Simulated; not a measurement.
# Pr2O4, PBE: a self-consistent calculation at fixed positions

Program: an electronic-structure code (development build), plane waves with its own PAW datasets. The cell is a known structure type with other elements put in, at an estimated volume. It was generated, and needn't be a real material.

## Input

Lengths are in Å, energies in eV and positions fractional. Keys for the starting density, mixing and convergence are left out.

```yaml
crystal:
  lattice:
    - [2.74643943, 2.74643943, 0.0]
    - [-2.74643943, 2.74643943, 0.0]
    - [0.0, 0.0, 5.49287886]
  atoms:
    - { symbol: Pr, position: [0.0, 0.0, 0.0], spin: 2.0 }
    - { symbol: Pr, position: [0.5, 0.5, 0.5], spin: 2.0 }
    - { symbol: O, position: [0.5, 0.0, 0.25] }
    - { symbol: O, position: [0.0, 0.5, 0.75] }
    - { symbol: O, position: [0.5, 0.0, 0.75] }
    - { symbol: O, position: [0.0, 0.5, 0.25] }
kpoints:
  mp_grid: { grid: [5, 5, 4], shift: [0.0, 0.0, 0.0] }
magnetization:
  spin_polarized: true
scf:
  occupations: { method: fermi_dirac, width: 0.0242 }
hamiltonian:
  pseudopotentials: { kind: paw }
  xc: pbe
basis:
  ecutwfc: 420
```

## Result

- Free energy: -16148.1521 eV per cell, -2691.3587 eV per atom (its zero depends on the PAW datasets)
- Energy extrapolated to zero smearing: -16148.1445 eV per cell
- Valence electrons: 50
- k-points at the start of the run: 51 (the crystal's symmetry wasn't imposed)
- Spin: collinear
- Total spin moment of the cell: about 2.0 μB

Electrons near each atom are the smooth valence density's integral over a sphere (radii in Å: Pr 1.40, O 0.95). The spheres may overlap, only waves up to 11 Å⁻¹ are summed, and the values aren't ionic charges. The spin moments are the program's own, from other spheres that don't overlap.

| Atom | Electrons | Spin moment, μB |
|---|---|---|
| Pr 1 | 10.46 | 1.17 |
| Pr 2 | 10.46 | 1.17 |
| O 3 | 5.64 | -0.12 |
| O 4 | 5.64 | -0.12 |
| O 5 | 5.64 | -0.12 |
| O 6 | 5.64 | -0.12 |

Long-wave Fourier components of the smooth valence density, as its integral over the cell times exp(-iG·r), in electrons:

| h k l | d, Å | Re | Im |
|---|---|---|---|
| 0 1 1 | 3.171 | 12.0 | 0.00 |
| 0 1 -1 | 3.171 | 12.0 | 0.00 |
| 1 0 1 | 3.171 | 12.0 | 0.00 |
| 1 0 -1 | 3.171 | 12.0 | 0.00 |
| 0 0 2 | 2.746 | -7.33 | 0.00 |
| 1 1 0 | 2.746 | -7.32 | 0.00 |
| 1 -1 0 | 2.746 | -7.33 | 0.00 |
| 0 2 0 | 1.942 | 15.8 | 0.00 |
| 1 1 2 | 1.942 | 15.8 | 0.00 |
| 1 1 -2 | 1.942 | 15.8 | 0.00 |
| 1 -1 2 | 1.942 | 15.8 | 0.00 |
| 1 -1 -2 | 1.942 | 15.8 | 0.00 |
| 2 0 0 | 1.942 | 15.8 | 0.00 |
| 0 1 3 | 1.656 | 2.05 | 0.00 |

A later search on this cell and these settings reached a state 1.3 meV per atom lower, so the state above isn't the ground state. An open f shell has many self-consistent states, and a run often ends in a higher one.
